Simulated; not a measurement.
# Sr2F2Cs2S4Br, LDA: a self-consistent calculation at fixed positions

Program: an electronic-structure code (development build), plane waves with its own PAW datasets. The cell is a crystal's, with a point defect. It was generated, and needn't be a real material.

## Input

Lengths are in Å, energies in eV and positions fractional. Keys for the starting density, mixing and convergence are left out.

```yaml
crystal:
  lattice:
    - [4.404905, -0.058732, 0.048192]
    - [-0.058732, 4.261368, -0.075573]
    - [0.163209, -0.255936, 15.51927]
  atoms:
    - { symbol: Sr, position: [0.254093, 0.242781, 0.101371] }
    - { symbol: Sr, position: [0.748479, 0.751276, 0.897484] }
    - { symbol: F, position: [0.752205, 0.250266, 0.99906] }
    - { symbol: F, position: [0.253085, 0.748089, 0.001231] }
    - { symbol: Cs, position: [0.252515, 0.252804, 0.630037] }
    - { symbol: Cs, position: [0.750463, 0.752751, 0.370238] }
    - { symbol: S, position: [0.251386, 0.259802, 0.377544] }
    - { symbol: S, position: [0.752729, 0.749868, 0.61984] }
    - { symbol: S, position: [0.244514, 0.24387, 0.8097] }
    - { symbol: S, position: [0.748732, 0.75777, 0.190075] }
    - { symbol: Br, position: [0.929557, 0.78155, 0.065998] }
kpoints:
  mp_grid: { grid: [4, 4, 2], shift: [0.5, 0.5, 0.5] }
magnetization:
  spin_polarized: false
scf:
  occupations: { method: cold, width: 0.0241 }
  lower_state_search: "off"
hamiltonian:
  pseudopotentials: { kind: paw }
  xc: lda
total_charge: -2
basis:
  ecutwfc: 420
```

## Result

- Free energy: -25650.1312 eV per cell, -2331.8301 eV per atom (its zero depends on the PAW datasets)
- Energy extrapolated to zero smearing: -25650.1315 eV per cell
- Valence electrons: 85
- k-points at the start of the run: 16
- Spin: not polarised

Electrons near each atom are the smooth valence density's integral over a sphere (radii in Å: Sr 1.40, F 0.96, Cs 1.40, S 1.32, Br 1.40). The spheres may overlap, only waves up to 11 Å⁻¹ are summed, and the values aren't ionic charges.

| Atom | Electrons |
|---|---|
| Sr 1 | 8.24 |
| Sr 2 | 8.04 |
| F 3 | 6.70 |
| F 4 | 6.86 |
| Cs 5 | 6.81 |
| Cs 6 | 6.81 |
| S 7 | 5.27 |
| S 8 | 5.22 |
| S 9 | 5.26 |
| S 10 | 5.56 |
| Br 11 | 7.45 |

Long-wave Fourier components of the smooth valence density, as its integral over the cell times exp(-iG·r), in electrons:

| h k l | d, Å | Re | Im |
|---|---|---|---|
| 0 0 1 | 15.510 | 19.4 | -2.64 |
| 0 0 2 | 7.755 | 14.1 | -4.24 |
| 0 0 3 | 5.170 | 16.6 | -4.81 |
| 1 0 0 | 4.403 | 3.96 | 1.78 |
| 1 0 1 | 4.259 | 5.76 | 0.29 |
| 0 1 0 | 4.258 | 1.22 | 4.00 |
| 1 0 -1 | 4.213 | 1.28 | 3.08 |
| 0 1 -1 | 4.142 | -2.02 | 4.11 |
| 0 1 1 | 4.072 | 4.46 | 3.11 |
| 0 0 4 | 3.877 | -14.4 | -4.61 |
| 1 0 2 | 3.863 | -4.12 | -1.10 |
| 1 0 -2 | 3.795 | 8.57 | 3.91 |
| 0 1 -2 | 3.787 | 4.61 | 3.52 |
| 0 1 2 | 3.681 | -3.97 | 1.70 |

This state isn't known to be the ground state.
